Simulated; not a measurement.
# O6Pb2Ti2, r2SCAN +U: a self-consistent calculation at fixed positions

Program: an electronic-structure code (development build), plane waves with its own PAW datasets. The cell matches entry 1521255 of the Crystallography Open Database, at 1.014 times its volume per atom.

## Input

Lengths are in Å, energies in eV and positions fractional. Keys for the starting density, mixing and convergence are left out.

```yaml
crystal:
  lattice:
    - [3.92227463, 0.0, 0.0]
    - [0.0, 7.84454926, 0.0]
    - [0.0, 0.0, 4.15426142]
  atoms:
    - { symbol: O, position: [0.5, 0.0, 0.613] }
    - { symbol: O, position: [0.5, 0.5, 0.613] }
    - { symbol: O, position: [0.0, 0.25, 0.613] }
    - { symbol: O, position: [0.0, 0.75, 0.613] }
    - { symbol: O, position: [0.5, 0.25, 0.1339] }
    - { symbol: O, position: [0.5, 0.75, 0.1339] }
    - { symbol: Pb, position: [0.0, 0.0, 0.0] }
    - { symbol: Pb, position: [0.0, 0.5, 0.0] }
    - { symbol: Ti, position: [0.5, 0.25, 0.5281] }
    - { symbol: Ti, position: [0.5, 0.75, 0.5281] }
kpoints:
  mp_grid: { grid: [5, 3, 4], shift: [0.5, 0.5, 0.5] }
magnetization:
  spin_polarized: true
scf:
  occupations: { method: fermi_dirac }
hamiltonian:
  pseudopotentials: { kind: paw }
  xc: r2scan
  hubbard:
    projectors: all-electron-ortho-atomic
    sites: [{ species: Ti, l: d, u_eff: 5.67 }]
basis:
  ecutwfc: 500
```

## Result

- Free energy: -32261.8278 eV per cell, -3226.1828 eV per atom (its zero depends on the PAW datasets)
- Energy extrapolated to zero smearing: -32261.8278 eV per cell
- Valence electrons: 88
- k-points at the start of the run: 12
- Spin: collinear, with every site's spin moment under 0.01 μB

Electrons near each atom are the smooth valence density's integral over a sphere (radii in Å: O 0.95, Pb 1.40, Ti 1.40). The spheres may overlap, only waves up to 11 Å⁻¹ are summed, and the values aren't ionic charges.

| Atom | Electrons |
|---|---|
| O 1 | 5.77 |
| O 2 | 5.77 |
| O 3 | 5.77 |
| O 4 | 5.77 |
| O 5 | 5.86 |
| O 6 | 5.86 |
| Pb 7 | 11.82 |
| Pb 8 | 11.82 |
| Ti 9 | 12.28 |
| Ti 10 | 12.28 |

Long-wave Fourier components of the smooth valence density, as its integral over the cell times exp(-iG·r), in electrons:

| h k l | d, Å | Re | Im |
|---|---|---|---|
| 0 0 1 | 4.154 | -6.85 | 8.82 |
| 0 2 0 | 3.922 | -8.50 | 0.00 |
| 1 0 0 | 3.922 | -8.50 | 0.00 |
| 0 2 1 | 2.852 | 21.7 | 4.15 |
| 0 2 -1 | 2.852 | 21.7 | -4.15 |
| 1 0 1 | 2.852 | 21.7 | 4.15 |
| 1 0 -1 | 2.852 | 21.7 | -4.15 |
| 1 2 0 | 2.773 | 18.3 | 0.00 |
| 1 -2 0 | 2.773 | 18.3 | 0.00 |
| 1 2 1 | 2.307 | 15.8 | -13.2 |
| 1 2 -1 | 2.307 | 15.8 | 13.2 |
| 1 -2 1 | 2.307 | 15.8 | -13.2 |
| 1 -2 -1 | 2.307 | 15.8 | 13.2 |
| 0 0 2 | 2.077 | 19.6 | -22.7 |

This state isn't known to be the ground state.
